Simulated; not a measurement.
# H2Fe2F4, r2SCAN +U: a self-consistent calculation at fixed positions

Program: an electronic-structure code (development build), plane waves with its own PAW datasets. The cell is a known structure type with other elements put in, at an estimated volume. It was generated, and needn't be a real material.

## Input

Lengths are in Å, energies in eV and positions fractional. Keys for the starting density, mixing and convergence are left out.

```yaml
crystal:
  lattice:
    - [3.21457956, 0.0, 0.0]
    - [1.60729028, -6.57097867, 0.0]
    - [0.0, 0.0, -4.06549788]
  atoms:
    - { symbol: H, position: [0.0, 0.0, 0.0] }
    - { symbol: H, position: [0.0, 0.0, 0.5] }
    - { symbol: Fe, position: [0.325, 0.35, 0.75], spin: 4.0 }
    - { symbol: Fe, position: [0.675, 0.65, 0.25], spin: 4.0 }
    - { symbol: F, position: [0.706, 0.588, 0.75] }
    - { symbol: F, position: [0.294, 0.412, 0.25] }
    - { symbol: F, position: [0.925, 0.15, 0.75] }
    - { symbol: F, position: [0.075, 0.85, 0.25] }
kpoints:
  mp_grid: { grid: [6, 3, 5], shift: [0.0, 0.0, 0.5] }
magnetization:
  spin_polarized: true
scf:
  occupations: { method: cold, width: 0.0113 }
hamiltonian:
  pseudopotentials: { kind: paw }
  xc: r2scan
  hubbard:
    projectors: all-electron-ortho-atomic
    sites: [{ species: Fe, l: d, u_eff: 5.33 }]
basis:
  ecutwfc: 500
```

## Result

- Free energy: -12236.2492 eV per cell, -1529.5311 eV per atom (its zero depends on the PAW datasets)
- Energy extrapolated to zero smearing: -12236.2492 eV per cell
- Valence electrons: 62
- k-points at the start of the run: 46 (the crystal's symmetry wasn't imposed)
- Spin: collinear
- Total spin moment of the cell: about 7.1 μB

Electrons near each atom are the smooth valence density's integral over a sphere (radii in Å: H 0.66, Fe 1.40, F 0.96). The spheres may overlap, only waves up to 11 Å⁻¹ are summed, and the values aren't ionic charges. The spin moments are the program's own, from other spheres that don't overlap.

| Atom | Electrons | Spin moment, μB |
|---|---|---|
| H 1 | 0.49 | -0.01 |
| H 2 | 0.49 | -0.01 |
| Fe 3 | 15.58 | 2.70 |
| Fe 4 | 15.13 | 3.52 |
| F 5 | 6.78 | 0.07 |
| F 6 | 6.77 | 0.06 |
| F 7 | 6.72 | 0.01 |
| F 8 | 6.75 | 0.02 |

Long-wave Fourier components of the smooth valence density, as its integral over the cell times exp(-iG·r), in electrons:

| h k l | d, Å | Re | Im |
|---|---|---|---|
| 0 1 0 | 6.571 | -19.1 | -0.24 |
| 0 0 1 | 4.066 | 0.00 | 0.33 |
| 0 1 1 | 3.457 | 22.9 | -0.15 |
| 0 1 -1 | 3.457 | -22.9 | 0.15 |
| 0 2 0 | 3.285 | -4.63 | 0.35 |
| 1 1 0 | 3.123 | -2.76 | 0.30 |
| 1 0 0 | 3.123 | -2.76 | -0.30 |
| 1 2 0 | 2.592 | 30.4 | -0.06 |
| 1 -1 0 | 2.592 | 30.4 | 0.06 |
| 0 2 1 | 2.555 | -1.51 | -0.06 |
| 0 2 -1 | 2.555 | 1.53 | 0.06 |
| 1 1 1 | 2.476 | -4.44 | -0.11 |
| 1 1 -1 | 2.476 | 4.45 | 0.12 |
| 1 0 1 | 2.476 | 4.45 | -0.11 |

This state isn't known to be the ground state.
